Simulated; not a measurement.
# O8MgNa4Si2, a composed functional: a self-consistent calculation at fixed positions

Program: an electronic-structure code (development build), plane waves with its own PAW datasets. The cell is a crystal's, with a point defect. It was generated, and needn't be a real material.

## Input

Lengths are in Å, energies in eV and positions fractional. Keys for the starting density, mixing and convergence are left out.

```yaml
crystal:
  lattice:
    - [6.831323, 0.002996, -0.001918]
    - [0.002342, 5.34602, -0.00261]
    - [0.00124, -0.002502, 5.125382]
  atoms:
    - { symbol: O, position: [0.716001, 0.603948, 0.377061] }
    - { symbol: O, position: [0.235804, 0.393141, 0.925403] }
    - { symbol: O, position: [0.275946, 0.720315, 0.294046] }
    - { symbol: O, position: [0.776875, 0.275868, 0.779261] }
    - { symbol: Mg, position: [0.990294, 0.185439, 0.982962] }
    - { symbol: O, position: [0.952072, 0.244734, 0.381966] }
    - { symbol: O, position: [0.431852, 0.826137, 0.85577] }
    - { symbol: O, position: [0.549229, 0.123996, 0.415414] }
    - { symbol: O, position: [0.07944, 0.852807, 0.940103] }
    - { symbol: Na, position: [0.488134, 0.183517, 0.984789] }
    - { symbol: Na, position: [0.01591, 0.824053, 0.484338] }
    - { symbol: Na, position: [0.762926, 0.660059, 0.01055] }
    - { symbol: Na, position: [0.226717, 0.333653, 0.466478] }
    - { symbol: Si, position: [0.242763, 0.693561, 0.979201] }
    - { symbol: Si, position: [0.727695, 0.289601, 0.471496] }
kpoints:
  mp_grid: { grid: [3, 4, 4], shift: [0.5, 0.0, 0.5] }
magnetization:
  spin_polarized: false
scf:
  occupations: { method: fermi_dirac }
  lower_state_search: "off"
hamiltonian:
  pseudopotentials: { kind: paw }
  xc: { exchange: { rpbe: 0.72, slater: 0.28 }, correlation: pbe }
basis:
  ecutwfc: 420
```

## Result

- Free energy: -13597.9071 eV per cell, -906.5271 eV per atom (its zero depends on the PAW datasets)
- Energy extrapolated to zero smearing: -13597.7248 eV per cell
- Valence electrons: 102
- k-points at the start of the run: 24
- Spin: not polarised

Electrons near each atom are the smooth valence density's integral over a sphere (radii in Å: O 0.95, Mg 1.40, Na 1.40, Si 1.40). The spheres may overlap, only waves up to 11 Å⁻¹ are summed, and the values aren't ionic charges.

| Atom | Electrons |
|---|---|
| O 1 | 5.62 |
| O 2 | 5.84 |
| O 3 | 5.68 |
| O 4 | 5.88 |
| Mg 5 | 9.96 |
| O 6 | 5.85 |
| O 7 | 5.69 |
| O 8 | 5.77 |
| O 9 | 6.04 |
| Na 10 | 8.74 |
| Na 11 | 8.50 |
| Na 12 | 8.66 |
| Na 13 | 8.63 |
| Si 14 | 8.62 |
| Si 15 | 7.48 |

Long-wave Fourier components of the smooth valence density, as its integral over the cell times exp(-iG·r), in electrons:

| h k l | d, Å | Re | Im |
|---|---|---|---|
| 1 0 0 | 6.831 | 9.56 | -2.67 |
| 0 1 0 | 5.346 | -0.17 | -8.52 |
| 0 0 1 | 5.125 | 8.77 | -2.77 |
| 1 1 0 | 4.212 | 2.34 | -0.49 |
| 1 -1 0 | 4.208 | -1.81 | -2.80 |
| 1 0 -1 | 4.100 | -3.04 | 0.43 |
| 1 0 1 | 4.100 | -3.54 | -1.63 |
| 0 1 -1 | 3.701 | -1.04 | -2.34 |
| 0 1 1 | 3.698 | 6.44 | 4.49 |
| 2 0 0 | 3.416 | 0.49 | -1.05 |
| 1 1 -1 | 3.255 | -0.92 | -9.53 |
| 1 -1 1 | 3.254 | -0.29 | -2.76 |
| 1 1 1 | 3.253 | -0.67 | -4.23 |
| 1 -1 -1 | 3.251 | 2.11 | 3.40 |

This state isn't known to be the ground state.
